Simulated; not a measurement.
# Zr2V2Sb2, PBEsol with spin-orbit coupling: a self-consistent calculation at fixed positions

Program: an electronic-structure code (development build), plane waves with its own PAW datasets. The cell is a known structure type with other elements put in, then strained and with its atoms displaced. It was generated, and needn't be a real material.

## Input

Lengths are in Å, energies in eV and positions fractional. Keys for the starting density, mixing and convergence are left out.

```yaml
crystal:
  lattice:
    - [4.159581, -0.053398, -0.003386]
    - [-0.053398, 4.04739, -0.010869]
    - [-0.005897, -0.018932, 7.161218]
  atoms:
    - { symbol: Zr, position: [0.004029, 0.488437, 0.35485] }
    - { symbol: Zr, position: [0.498102, 0.018182, 0.641995] }
    - { symbol: V, position: [0.014357, 0.992149, 0.004392] }
    - { symbol: V, position: [0.508096, 0.506734, 0.00257] }
    - { symbol: Sb, position: [0.989351, 0.499965, 0.724242] }
    - { symbol: Sb, position: [0.516818, 0.009129, 0.265906] }
kpoints:
  mp_grid: { grid: [4, 5, 3], shift: [0.0, 0.0, 0.5] }
magnetization:
  noncollinear: true
  spin_orbit: true
scf:
  occupations: { method: gaussian, width: 0.208 }
hamiltonian:
  pseudopotentials: { kind: paw_fr }
  xc: pbesol
basis:
  ecutwfc: 420
```

## Result

- Free energy: -26852.5415 eV per cell, -4475.4236 eV per atom (its zero depends on the PAW datasets)
- Energy extrapolated to zero smearing: -26852.4983 eV per cell
- Valence electrons: 80
- k-points at the start of the run: 31
- Spin: spinor wavefunctions, with every site's spin moment under 0.01 μB

Electrons near each atom are the smooth valence density's integral over a sphere (radii in Å: Zr 1.40, V 1.40, Sb 1.40). The spheres may overlap, only waves up to 11 Å⁻¹ are summed, and the values aren't ionic charges.

| Atom | Electrons |
|---|---|
| Zr 1 | 10.09 |
| Zr 2 | 10.07 |
| V 3 | 12.04 |
| V 4 | 12.05 |
| Sb 5 | 13.46 |
| Sb 6 | 13.49 |

Long-wave Fourier components of the smooth valence density, as its integral over the cell times exp(-iG·r), in electrons:

| h k l | d, Å | Re | Im |
|---|---|---|---|
| 0 0 1 | 7.161 | 7.37 | -0.76 |
| 1 0 0 | 4.159 | 0.01 | 1.22 |
| 0 1 0 | 4.046 | -0.06 | -1.21 |
| 1 0 -1 | 3.599 | -0.86 | -9.20 |
| 1 0 1 | 3.593 | -0.24 | 8.33 |
| 0 0 2 | 3.581 | -4.03 | -2.11 |
| 0 1 -1 | 3.531 | 0.86 | 10.8 |
| 0 1 1 | 3.515 | 0.19 | -7.27 |
| 1 -1 0 | 2.938 | -12.7 | -1.55 |
| 1 1 0 | 2.863 | -12.1 | 0.04 |
| 1 -1 1 | 2.721 | 25.7 | -1.19 |
| 1 -1 -1 | 2.716 | 22.0 | -0.81 |
| 1 0 -2 | 2.716 | -0.03 | -7.20 |
| 1 0 2 | 2.711 | 0.04 | 3.94 |

This state isn't known to be the ground state.
